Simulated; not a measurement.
# Sc2Al2Br2Ga2, a composed functional: a self-consistent calculation at fixed positions

Program: an electronic-structure code (development build), plane waves with its own PAW datasets. The cell is a known structure type with other elements put in, then strained and with its atoms displaced. It was generated, and needn't be a real material.

## Input

Lengths are in Å, energies in eV and positions fractional. Keys for the starting density, mixing and convergence are left out.

```yaml
crystal:
  lattice:
    - [1.825032, 3.349799, -0.018369]
    - [-1.87041, 3.375998, 0.032444]
    - [-0.141348, -2.216907, 11.618727]
  atoms:
    - { symbol: Sc, position: [0.972138, 0.017166, 0.001144] }
    - { symbol: Sc, position: [0.508586, 0.486298, 0.503289] }
    - { symbol: Al, position: [0.740576, 0.727719, 0.218416] }
    - { symbol: Al, position: [0.283169, 0.232483, 0.778023] }
    - { symbol: Br, position: [0.210074, 0.184405, 0.597197] }
    - { symbol: Br, position: [0.806763, 0.79704, 0.397108] }
    - { symbol: Ga, position: [0.616215, 0.615658, 0.854855] }
    - { symbol: Ga, position: [0.387596, 0.37209, 0.154359] }
kpoints:
  mp_grid: { grid: [6, 6, 2], shift: [0.0, 0.5, 0.5] }
magnetization:
  spin_polarized: false
scf:
  occupations: { method: gaussian, width: 0.0892 }
  lower_state_search: "off"
hamiltonian:
  pseudopotentials: { kind: paw }
  xc:
    exchange: { pbe: { weight: 1.0, kappa: 0.903, mu: 0.2713 } }
    correlation: pbesol
basis:
  ecutwfc: 420
```

## Result

- Free energy: -18666.5926 eV per cell, -2333.3241 eV per atom (its zero depends on the PAW datasets)
- Energy extrapolated to zero smearing: -18666.5829 eV per cell
- Valence electrons: 68
- k-points at the start of the run: 36
- Spin: not polarised

Electrons near each atom are the smooth valence density's integral over a sphere (radii in Å: Sc 1.40, Al 1.40, Br 1.40, Ga 1.40). The spheres may overlap, only waves up to 11 Å⁻¹ are summed, and the values aren't ionic charges.

| Atom | Electrons |
|---|---|
| Sc 1 | 9.51 |
| Sc 2 | 10.28 |
| Al 3 | 2.85 |
| Al 4 | 2.72 |
| Br 5 | 6.67 |
| Br 6 | 6.59 |
| Ga 7 | 12.56 |
| Ga 8 | 12.62 |

Long-wave Fourier components of the smooth valence density, as its integral over the cell times exp(-iG·r), in electrons:

| h k l | d, Å | Re | Im |
|---|---|---|---|
| 0 0 1 | 11.620 | 5.35 | -0.48 |
| 0 0 2 | 5.810 | 10.9 | -0.07 |
| 0 0 3 | 3.873 | -18.5 | 2.12 |
| 1 1 -1 | 3.346 | -13.0 | -0.71 |
| 1 1 0 | 3.304 | 8.71 | 0.64 |
| 0 1 0 | 3.251 | -11.8 | -1.72 |
| 1 0 0 | 3.199 | -12.9 | 1.62 |
| 0 1 -1 | 3.187 | 9.39 | -0.15 |
| 1 0 -1 | 3.178 | 8.59 | 1.50 |
| 1 1 -2 | 3.133 | -1.76 | -0.53 |
| 0 1 1 | 3.077 | -2.61 | -0.21 |
| 1 1 1 | 3.034 | 21.1 | 0.40 |
| 1 0 1 | 2.999 | -2.44 | 1.17 |
| 1 0 -2 | 2.947 | 20.5 | 1.50 |

This state isn't known to be the ground state.
